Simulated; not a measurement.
# S6B2Ag2, PBE: a self-consistent calculation at fixed positions

Program: an electronic-structure code (development build), plane waves with its own PAW datasets. The cell is a known structure type with other elements put in, then strained and with its atoms displaced. It was generated, and needn't be a real material.

## Input

Lengths are in Å, energies in eV and positions fractional. Keys for the starting density, mixing and convergence are left out.

```yaml
crystal:
  lattice:
    - [5.434486, 3.355446, -0.015502]
    - [5.403852, -3.306375, -0.002062]
    - [1.510849, -3.313693, -5.251011]
  atoms:
    - { symbol: S, position: [0.194044, 0.113068, 0.057545] }
    - { symbol: S, position: [0.816166, 0.867536, 0.946288] }
    - { symbol: B, position: [0.345603, 0.940181, 0.39938] }
    - { symbol: B, position: [0.6574, 0.060483, 0.595769] }
    - { symbol: S, position: [0.285798, 0.227854, 0.510952] }
    - { symbol: S, position: [0.721073, 0.792243, 0.495138] }
    - { symbol: S, position: [0.295567, 0.652497, 0.648361] }
    - { symbol: S, position: [0.70705, 0.347979, 0.345914] }
    - { symbol: Ag, position: [0.27072, 0.7106, 0.008127] }
    - { symbol: Ag, position: [0.734584, 0.254655, 0.021609] }
kpoints:
  mp_grid: { grid: [4, 4, 4], shift: [0.5, 0.5, 0.5] }
magnetization:
  spin_polarized: false
scf:
  occupations: { method: fermi_dirac }
  lower_state_search: "off"
hamiltonian:
  pseudopotentials: { kind: paw }
  xc: pbe
basis:
  ecutwfc: 420
```

## Result

- Free energy: -20905.0331 eV per cell, -2090.5033 eV per atom (its zero depends on the PAW datasets)
- Energy extrapolated to zero smearing: -20904.9129 eV per cell
- Valence electrons: 80
- k-points at the start of the run: 32
- Spin: not polarised

Electrons near each atom are the smooth valence density's integral over a sphere (radii in Å: S 1.32, B 1.15, Ag 1.40). The spheres may overlap, only waves up to 11 Å⁻¹ are summed, and the values aren't ionic charges.

| Atom | Electrons |
|---|---|
| S 1 | 5.35 |
| S 2 | 5.34 |
| B 3 | 3.01 |
| B 4 | 3.14 |
| S 5 | 5.22 |
| S 6 | 5.29 |
| S 7 | 5.27 |
| S 8 | 5.33 |
| Ag 9 | 18.03 |
| Ag 10 | 18.02 |

Long-wave Fourier components of the smooth valence density, as its integral over the cell times exp(-iG·r), in electrons:

| h k l | d, Å | Re | Im |
|---|---|---|---|
| 1 0 0 | 5.318 | -7.14 | 0.03 |
| 0 1 1 | 5.268 | -8.73 | 0.13 |
| 0 0 1 | 5.255 | 23.0 | -3.13 |
| 1 1 0 | 5.202 | 27.6 | 3.61 |
| 1 0 -1 | 4.670 | 0.69 | -0.44 |
| 0 1 0 | 4.660 | 2.40 | -0.21 |
| 1 1 1 | 4.358 | 25.1 | -1.03 |
| 1 -1 -1 | 3.331 | -16.4 | -0.20 |
| 1 1 -1 | 3.267 | 32.3 | 4.49 |
| 1 0 1 | 3.206 | 5.08 | 0.17 |
| 0 1 2 | 3.188 | 0.68 | 0.58 |
| 2 1 0 | 3.185 | -8.53 | -0.26 |
| 1 2 1 | 3.160 | -12.1 | -1.16 |
| 1 -1 0 | 2.818 | -19.6 | 2.75 |

This state isn't known to be the ground state.
